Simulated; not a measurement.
# Ba2Au2F8, r2SCAN: a self-consistent calculation at fixed positions

Program: an electronic-structure code (development build), plane waves with its own PAW datasets. The cell is a known structure type with other elements put in, then strained and with its atoms displaced. It was generated, and needn't be a real material.

## Input

Lengths are in Å, energies in eV and positions fractional. Keys for the starting density, mixing and convergence are left out.

```yaml
crystal:
  lattice:
    - [4.445016, -0.02015, 0.013836]
    - [2.258556, -7.821103, 0.014831]
    - [-0.019671, 0.006288, -6.105573]
  atoms:
    - { symbol: Ba, position: [0.847717, 0.325064, 0.526743] }
    - { symbol: Ba, position: [0.153869, 0.704256, 0.053516] }
    - { symbol: Au, position: [0.428325, 0.160941, 0.013211] }
    - { symbol: Au, position: [0.5693, 0.831449, 0.495779] }
    - { symbol: F, position: [0.336931, 0.335275, 0.259042] }
    - { symbol: F, position: [0.605223, 0.671356, 0.770429] }
    - { symbol: F, position: [0.34982, 0.405094, 0.809015] }
    - { symbol: F, position: [0.698401, 0.61802, 0.296446] }
    - { symbol: F, position: [0.485884, 0.079131, 0.657088] }
    - { symbol: F, position: [0.520405, 0.922848, 0.147104] }
    - { symbol: F, position: [0.937187, 0.175054, 0.968432] }
    - { symbol: F, position: [0.108812, 0.835424, 0.479348] }
kpoints:
  mp_grid: { grid: [4, 3, 3], shift: [0.5, 0.0, 0.5] }
magnetization:
  spin_polarized: false
scf:
  occupations: { method: fermi_dirac, width: 0.0156 }
  lower_state_search: "off"
hamiltonian:
  pseudopotentials: { kind: paw }
  xc: r2scan
basis:
  ecutwfc: 500
```

## Result

- Free energy: -44738.9568 eV per cell, -3728.2464 eV per atom (its zero depends on the PAW datasets)
- Energy extrapolated to zero smearing: -44738.9524 eV per cell
- Valence electrons: 114
- k-points at the start of the run: 18
- Spin: not polarised

Electrons near each atom are the smooth valence density's integral over a sphere (radii in Å: Ba 1.40, Au 1.40, F 0.96). The spheres may overlap, only waves up to 11 Å⁻¹ are summed, and the values aren't ionic charges.

| Atom | Electrons |
|---|---|
| Ba 1 | 7.26 |
| Ba 2 | 7.29 |
| Au 3 | 17.82 |
| Au 4 | 17.86 |
| F 5 | 6.75 |
| F 6 | 6.73 |
| F 7 | 6.70 |
| F 8 | 6.75 |
| F 9 | 6.69 |
| F 10 | 6.75 |
| F 11 | 6.67 |
| F 12 | 6.70 |

Long-wave Fourier components of the smooth valence density, as its integral over the cell times exp(-iG·r), in electrons:

| h k l | d, Å | Re | Im |
|---|---|---|---|
| 0 1 0 | 7.811 | 13.0 | 1.58 |
| 0 0 1 | 6.106 | 0.94 | -2.42 |
| 0 1 -1 | 4.815 | -4.54 | -23.9 |
| 0 1 1 | 4.806 | 6.16 | -25.2 |
| 1 1 0 | 4.285 | -25.6 | -3.03 |
| 1 0 0 | 4.265 | -36.0 | -2.17 |
| 0 2 0 | 3.905 | -23.8 | 0.90 |
| 1 1 -1 | 3.519 | -0.33 | 11.0 |
| 1 0 -1 | 3.505 | 0.17 | -12.1 |
| 1 1 1 | 3.497 | -0.56 | 20.9 |
| 1 0 1 | 3.487 | -1.44 | -15.9 |
| 1 2 0 | 3.396 | 5.50 | 0.92 |
| 1 -1 0 | 3.365 | 1.41 | 0.99 |
| 0 2 -1 | 3.293 | -6.65 | -30.9 |

This state isn't known to be the ground state.
